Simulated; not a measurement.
# SnLuPd2, BLYP: a self-consistent calculation at fixed positions

Program: an electronic-structure code (development build), plane waves with its own PAW datasets. The cell is strained, with displaced atoms. It was generated, and needn't be a real material.

## Input

Lengths are in Å, energies in eV and positions fractional. Keys for the starting density, mixing and convergence are left out.

```yaml
crystal:
  lattice:
    - [-0.046441, 3.273752, 3.341612]
    - [3.236254, -0.003776, 3.298948]
    - [3.32489, 3.319724, -0.092412]
  atoms:
    - { symbol: Sn, position: [0.497034, 0.498045, 0.506924] }
    - { symbol: Lu, position: [0.000351, 0.935824, 0.996314] }
    - { symbol: Pd, position: [0.247772, 0.209958, 0.286329] }
    - { symbol: Pd, position: [0.692423, 0.763717, 0.800632] }
kpoints:
  mp_grid: { grid: [5, 5, 5], shift: [0.0, 0.0, 0.5] }
magnetization:
  spin_polarized: false
scf:
  occupations: { method: fermi_dirac }
  lower_state_search: "off"
hamiltonian:
  pseudopotentials: { kind: paw }
  xc: blyp
basis:
  ecutwfc: 420
```

## Result

- Free energy: -34774.0862 eV per cell, -8693.5216 eV per atom (its zero depends on the PAW datasets)
- Energy extrapolated to zero smearing: -34774.0597 eV per cell
- Valence electrons: 75
- k-points at the start of the run: 63
- Spin: not polarised

Electrons near each atom are the smooth valence density's integral over a sphere (radii in Å: Sn 1.40, Lu 1.40, Pd 1.40). The spheres may overlap, only waves up to 11 Å⁻¹ are summed, and the values aren't ionic charges.

| Atom | Electrons |
|---|---|
| Sn 1 | 12.43 |
| Lu 2 | 23.10 |
| Pd 3 | 17.45 |
| Pd 4 | 17.48 |

Long-wave Fourier components of the smooth valence density, as its integral over the cell times exp(-iG·r), in electrons:

| h k l | d, Å | Re | Im |
|---|---|---|---|
| 0 0 1 | 3.923 | 10.9 | 0.56 |
| 1 0 0 | 3.852 | 4.97 | -1.14 |
| 0 1 0 | 3.787 | 12.6 | 7.86 |
| 1 1 1 | 3.782 | 6.79 | 8.10 |
| 1 1 0 | 3.364 | 1.31 | 0.63 |
| 0 1 1 | 3.302 | 1.24 | 11.9 |
| 1 0 1 | 3.298 | 2.15 | 2.29 |
| 1 0 -1 | 2.405 | 37.8 | 8.26 |
| 0 1 -1 | 2.372 | 37.3 | 12.2 |
| 1 1 2 | 2.348 | 37.0 | 0.91 |
| 2 1 1 | 2.338 | 37.3 | 9.28 |
| 1 -1 0 | 2.319 | 36.4 | -3.82 |
| 1 2 1 | 2.310 | 33.5 | 11.9 |
| 1 1 -1 | 2.055 | 5.94 | 3.99 |

This state isn't known to be the ground state.
